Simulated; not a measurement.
# Nb5Ni15, PBE: a self-consistent calculation at fixed positions

Program: an electronic-structure code (development build), plane waves with its own PAW datasets. The cell is a slab in vacuum. It was generated, and needn't be a real material.

## Input

Lengths are in Å, energies in eV and positions fractional. Keys for the starting density, mixing and convergence are left out.

```yaml
crystal:
  lattice:
    - [4.573651, 0.0, 0.0]
    - [1.466025, 3.366011, 0.0]
    - [0.0, 0.0, 26.021809]
  atoms:
    - { symbol: Nb, position: [0.251476, 0.835148, 0.079679] }
    - { symbol: Nb, position: [0.63627, 0.561518, 0.207123] }
    - { symbol: Nb, position: [0.024294, 0.334285, 0.335738] }
    - { symbol: Nb, position: [0.41875, 0.081437, 0.466656] }
    - { symbol: Nb, position: [0.831192, 0.815495, 0.592099] }
    - { symbol: Ni, position: [0.048107, 0.452293, 0.016307] }
    - { symbol: Ni, position: [0.444308, 0.209872, 0.145664] }
    - { symbol: Ni, position: [0.833181, 0.946118, 0.275947] }
    - { symbol: Ni, position: [0.228684, 0.694832, 0.402685] }
    - { symbol: Ni, position: [0.648532, 0.414539, 0.531416] }
    - { symbol: Ni, position: [0.846728, 0.505159, 0.114136] }
    - { symbol: Ni, position: [0.235732, 0.267113, 0.243868] }
    - { symbol: Ni, position: [0.637014, 0.022688, 0.37104] }
    - { symbol: Ni, position: [0.027407, 0.742652, 0.496302] }
    - { symbol: Ni, position: [0.415678, 0.477769, 0.626001] }
    - { symbol: Ni, position: [0.644168, 0.187246, 0.052139] }
    - { symbol: Ni, position: [0.064779, 0.878149, 0.177442] }
    - { symbol: Ni, position: [0.419595, 0.63756, 0.305699] }
    - { symbol: Ni, position: [0.830506, 0.380241, 0.435291] }
    - { symbol: Ni, position: [0.222547, 0.121156, 0.558958] }
kpoints:
  mp_grid: { grid: [4, 5, 1], shift: [0.0, 0.0, 0.0] }
magnetization:
  spin_polarized: false
scf:
  occupations: { method: fermi_dirac }
  lower_state_search: "off"
hamiltonian:
  pseudopotentials: { kind: paw }
  xc: pbe
basis:
  ecutwfc: 420
```

## Result

- Free energy: -110357.3908 eV per cell, -5517.8695 eV per atom (its zero depends on the PAW datasets)
- Energy extrapolated to zero smearing: -110357.1490 eV per cell
- Valence electrons: 335
- k-points at the start of the run: 11
- Spin: not polarised

Electrons near each atom are the smooth valence density's integral over a sphere (radii in Å: Nb 1.40, Ni 1.38). The spheres may overlap, only waves up to 11 Å⁻¹ are summed, and the values aren't ionic charges.

| Atom | Electrons |
|---|---|
| Nb 1 | 11.44 |
| Nb 2 | 11.46 |
| Nb 3 | 11.52 |
| Nb 4 | 11.53 |
| Nb 5 | 11.34 |
| Ni 6 | 17.34 |
| Ni 7 | 17.94 |
| Ni 8 | 17.89 |
| Ni 9 | 17.88 |
| Ni 10 | 17.94 |
| Ni 11 | 17.89 |
| Ni 12 | 17.89 |
| Ni 13 | 17.85 |
| Ni 14 | 17.98 |
| Ni 15 | 17.42 |
| Ni 16 | 17.71 |
| Ni 17 | 17.88 |
| Ni 18 | 17.90 |
| Ni 19 | 17.89 |
| Ni 20 | 17.88 |

Long-wave Fourier components of the smooth valence density, as the integral over the cell of the density times exp(-iG·r), in electrons:

| h k l | d, Å | Re | Im |
|---|---|---|---|
| 0 0 1 | 26.022 | -64.8 | -135 |
| 0 0 2 | 13.011 | 41.1 | -48.0 |
| 0 0 3 | 8.674 | -14.0 | -3.98 |
| 0 0 4 | 6.505 | -5.28 | -37.4 |
| 0 0 5 | 5.204 | 9.84 | -7.77 |
| 0 0 6 | 4.337 | -6.43 | -3.28 |
| 1 0 0 | 4.193 | 3.47 | -4.17 |
| 1 0 1 | 4.140 | 12.2 | -2.21 |
| 1 0 -1 | 4.140 | 7.46 | 12.1 |
| 1 0 2 | 3.991 | 9.20 | 17.8 |
| 1 0 -2 | 3.991 | 20.9 | 3.50 |
| 1 0 3 | 3.775 | 6.40 | -5.50 |
| 1 0 -3 | 3.775 | -32.5 | 4.62 |
| 0 0 7 | 3.717 | 16.8 | -7.97 |

This state isn't known to be the ground state. Spin polarisation was switched off, and a magnetic state may lie much lower.
